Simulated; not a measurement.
# Mg2N4Be4, PBE: a self-consistent calculation at fixed positions

Program: an electronic-structure code (development build), plane waves with its own PAW datasets. The cell is a slab in vacuum. It was generated, and needn't be a real material.

## Input

Lengths are in Å, energies in eV and positions fractional. Keys for the starting density, mixing and convergence are left out.

```yaml
crystal:
  lattice:
    - [5.014229, 0.0, 0.0]
    - [0.018864, -4.968031, 0.0]
    - [0.0, 0.0, 17.44428695]
  atoms:
    - { symbol: Mg, position: [0.255983, 0.982313, 0.46393625] }
    - { symbol: Mg, position: [0.710913, 0.030799, 0.54559873] }
    - { symbol: "N", position: [0.56883, 0.283722, 0.46360089] }
    - { symbol: "N", position: [0.084798, 0.29918, 0.54535577] }
    - { symbol: "N", position: [0.912158, 0.718401, 0.46302902] }
    - { symbol: "N", position: [0.430674, 0.738496, 0.54242148] }
    - { symbol: Be, position: [0.588419, 0.636712, 0.4433775] }
    - { symbol: Be, position: [0.080874, 0.649743, 0.5566225] }
    - { symbol: Be, position: [0.887425, 0.39006, 0.45868736] }
    - { symbol: Be, position: [0.423418, 0.377764, 0.54744679] }
kpoints:
  mp_grid: { grid: [4, 4, 1], shift: [0.5, 0.5, 0.0] }
magnetization:
  spin_polarized: false
scf:
  occupations: { method: fermi_dirac }
hamiltonian:
  pseudopotentials: { kind: paw }
  xc: pbe
basis:
  ecutwfc: 420
efield:
  axis: 3
  dipole_correction: true
```

## Result

- Free energy: -5755.6953 eV per cell, -575.5695 eV per atom (its zero depends on the PAW datasets)
- Energy extrapolated to zero smearing: -5755.6937 eV per cell
- Valence electrons: 48
- k-points at the start of the run: 8
- Spin: not polarised

Electrons near each atom are the smooth valence density's integral over a sphere (radii in Å: Mg 1.40, N 1.02, Be 1.31). The spheres may overlap, only waves up to 11 Å⁻¹ are summed, and the values aren't ionic charges.

| Atom | Electrons |
|---|---|
| Mg 1 | 9.47 |
| Mg 2 | 9.52 |
| N 3 | 5.01 |
| N 4 | 4.86 |
| N 5 | 4.94 |
| N 6 | 4.90 |
| Be 7 | 2.71 |
| Be 8 | 2.58 |
| Be 9 | 3.27 |
| Be 10 | 3.07 |

Long-wave Fourier components of the smooth valence density, as the integral over the cell of the density times exp(-iG·r), in electrons:

| h k l | d, Å | Re | Im |
|---|---|---|---|
| 0 0 1 | 17.444 | -45.6 | 1.09 |
| 0 0 2 | 8.722 | 38.9 | -1.87 |
| 0 0 3 | 5.815 | -29.5 | 2.15 |
| 1 0 0 | 5.014 | -2.96 | 0.07 |
| 0 1 0 | 4.968 | 9.89 | -0.23 |
| 1 0 1 | 4.819 | 1.69 | -0.31 |
| 1 0 -1 | 4.819 | 4.00 | 0.31 |
| 0 1 1 | 4.778 | -8.86 | 0.63 |
| 0 1 -1 | 4.778 | -10.4 | -0.18 |
| 0 0 4 | 4.361 | 19.2 | -1.89 |
| 1 0 2 | 4.347 | -0.14 | 0.42 |
| 1 0 -2 | 4.347 | -4.90 | -0.83 |
| 0 1 2 | 4.317 | 7.39 | -0.91 |
| 0 1 -2 | 4.317 | 10.1 | 0.53 |

This state isn't known to be the ground state.
